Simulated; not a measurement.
# Rh6Hf2, PBE0: a self-consistent calculation at fixed positions

Program: an electronic-structure code (development build), plane waves with its own PAW datasets. The cell is strained, with displaced atoms. It was generated, and needn't be a real material.

## Input

Lengths are in Å, energies in eV and positions fractional. Keys for the starting density, mixing and convergence are left out.

```yaml
crystal:
  lattice:
    - [7.721397, 0.057352, -0.028465]
    - [0.028676, 3.791664, -0.04063]
    - [-0.014233, -0.04063, 3.878754]
  atoms:
    - { symbol: Rh, position: [0.997902, 0.457614, 0.487133] }
    - { symbol: Rh, position: [0.499677, 0.517616, 0.497482] }
    - { symbol: Rh, position: [0.252912, 0.007789, 0.487232] }
    - { symbol: Rh, position: [0.731981, 0.004499, 0.49636] }
    - { symbol: Rh, position: [0.238779, 0.507424, 0.012875] }
    - { symbol: Rh, position: [0.752544, 0.500791, 0.984641] }
    - { symbol: Hf, position: [0.997835, 0.996665, 0.005948] }
    - { symbol: Hf, position: [0.527742, 0.03619, 0.031142] }
kpoints:
  mp_grid: { grid: [2, 3, 3], shift: [0, 0, 0] }
magnetization:
  spin_polarized: false
scf:
  occupations: { method: fermi_dirac }
hamiltonian:
  pseudopotentials: { kind: paw }
  xc: pbe0
basis:
  ecutwfc: 420
```

## Result

The hybrid ran on the mesh above. Its free energy and density were then corrected to a 3×5×5 mesh, by adding the change that a PBE run showed between the two meshes.

- Free energy: -69868.9832 eV per cell, -8733.6229 eV per atom (its zero depends on the PAW datasets)
- Valence electrons: 154
- k-points at the start of the run: 10
- Spin: not polarised

Electrons near each atom are the smooth valence density's integral over a sphere (radii in Å: Rh 1.40, Hf 1.40). The spheres may overlap, only waves up to 11 Å⁻¹ are summed, and the values aren't ionic charges.

| Atom | Electrons |
|---|---|
| Rh 1 | 16.66 |
| Rh 2 | 16.67 |
| Rh 3 | 16.56 |
| Rh 4 | 16.81 |
| Rh 5 | 16.57 |
| Rh 6 | 16.76 |
| Hf 7 | 24.31 |
| Hf 8 | 24.48 |

Long-wave Fourier components of the smooth valence density, as its integral over the cell times exp(-iG·r), in electrons:

| h k l | d, Å | Re | Im |
|---|---|---|---|
| 1 0 0 | 7.721 | -0.35 | 4.63 |
| 0 0 1 | 3.878 | 14.1 | -7.05 |
| 2 0 0 | 3.860 | 13.7 | -9.76 |
| 0 1 0 | 3.791 | 14.4 | -6.35 |
| 1 0 -1 | 3.475 | 5.41 | 1.26 |
| 1 0 1 | 3.456 | 1.13 | 5.54 |
| 1 1 0 | 3.423 | -0.47 | 3.41 |
| 1 -1 0 | 3.383 | -2.51 | 2.99 |
| 2 0 -1 | 2.746 | 12.7 | -0.84 |
| 0 1 -1 | 2.740 | 12.7 | 3.47 |
| 2 0 1 | 2.726 | 10.2 | -8.25 |
| 2 1 0 | 2.725 | 10.8 | -10.5 |
| 2 -1 0 | 2.685 | 13.1 | -1.67 |
| 0 1 1 | 2.683 | 10.8 | -4.41 |

This state isn't known to be the ground state.
